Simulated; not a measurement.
# CrF6Mg, PBE: a self-consistent calculation at fixed positions

Program: an electronic-structure code (development build), plane waves with its own PAW datasets. The cell is strained, with displaced atoms. It was generated, and needn't be a real material.

## Input

Lengths are in Å, energies in eV and positions fractional. Keys for the starting density, mixing and convergence are left out.

```yaml
crystal:
  lattice:
    - [5.17798, -0.003351, 0.002335]
    - [-2.591892, 4.486425, -0.001389]
    - [0.003943, -2.990051, 4.451298]
  atoms:
    - { symbol: Cr, position: [0.988967, 0.967288, 0.987627] }
    - { symbol: F, position: [0.258839, 0.934782, 0.796477] }
    - { symbol: F, position: [0.902384, 0.220974, 0.810891] }
    - { symbol: F, position: [0.72459, 0.583406, 0.807698] }
    - { symbol: F, position: [0.705593, 0.097693, 0.24392] }
    - { symbol: F, position: [0.137046, 0.878523, 0.195026] }
    - { symbol: F, position: [0.33106, 0.477461, 0.254853] }
    - { symbol: Mg, position: [0.436817, 0.016871, 0.505325] }
kpoints:
  mp_grid: { grid: [4, 5, 4], shift: [0.0, 0.5, 0.5] }
magnetization:
  spin_polarized: false
scf:
  occupations: { method: fermi_dirac }
  lower_state_search: "off"
hamiltonian:
  pseudopotentials: { kind: paw }
  xc: pbe
basis:
  ecutwfc: 420
```

## Result

- Free energy: -10153.3492 eV per cell, -1269.1686 eV per atom (its zero depends on the PAW datasets)
- Energy extrapolated to zero smearing: -10153.1891 eV per cell
- Valence electrons: 66
- k-points at the start of the run: 40
- Spin: not polarised

Electrons near each atom are the smooth valence density's integral over a sphere (radii in Å: Cr 1.40, F 0.96, Mg 1.40). The spheres may overlap, only waves up to 11 Å⁻¹ are summed, and the values aren't ionic charges.

| Atom | Electrons |
|---|---|
| Cr 1 | 16.50 |
| F 2 | 6.78 |
| F 3 | 6.64 |
| F 4 | 7.02 |
| F 5 | 6.68 |
| F 6 | 6.83 |
| F 7 | 6.69 |
| Mg 8 | 9.60 |

Long-wave Fourier components of the smooth valence density, as its integral over the cell times exp(-iG·r), in electrons:

| h k l | d, Å | Re | Im |
|---|---|---|---|
| 0 0 1 | 4.451 | 11.6 | 0.15 |
| 1 -1 0 | 4.252 | 0.73 | -7.07 |
| 0 1 -1 | 4.252 | 4.91 | 4.36 |
| 1 0 0 | 4.250 | 6.61 | -2.99 |
| 1 -1 1 | 3.725 | 23.4 | -0.43 |
| 0 1 0 | 3.723 | 22.4 | 0.49 |
| 1 0 -1 | 3.720 | 26.5 | -0.84 |
| 1 0 1 | 2.678 | 11.3 | 7.76 |
| 0 1 -2 | 2.678 | 9.06 | 3.79 |
| 1 -1 -1 | 2.677 | 7.21 | -1.08 |
| 1 -2 1 | 2.591 | 3.87 | -0.91 |
| 2 -1 0 | 2.589 | 3.12 | 1.04 |
| 1 1 -1 | 2.588 | -3.70 | 4.13 |
| 1 -1 2 | 2.296 | 2.53 | -2.27 |

This state isn't known to be the ground state.
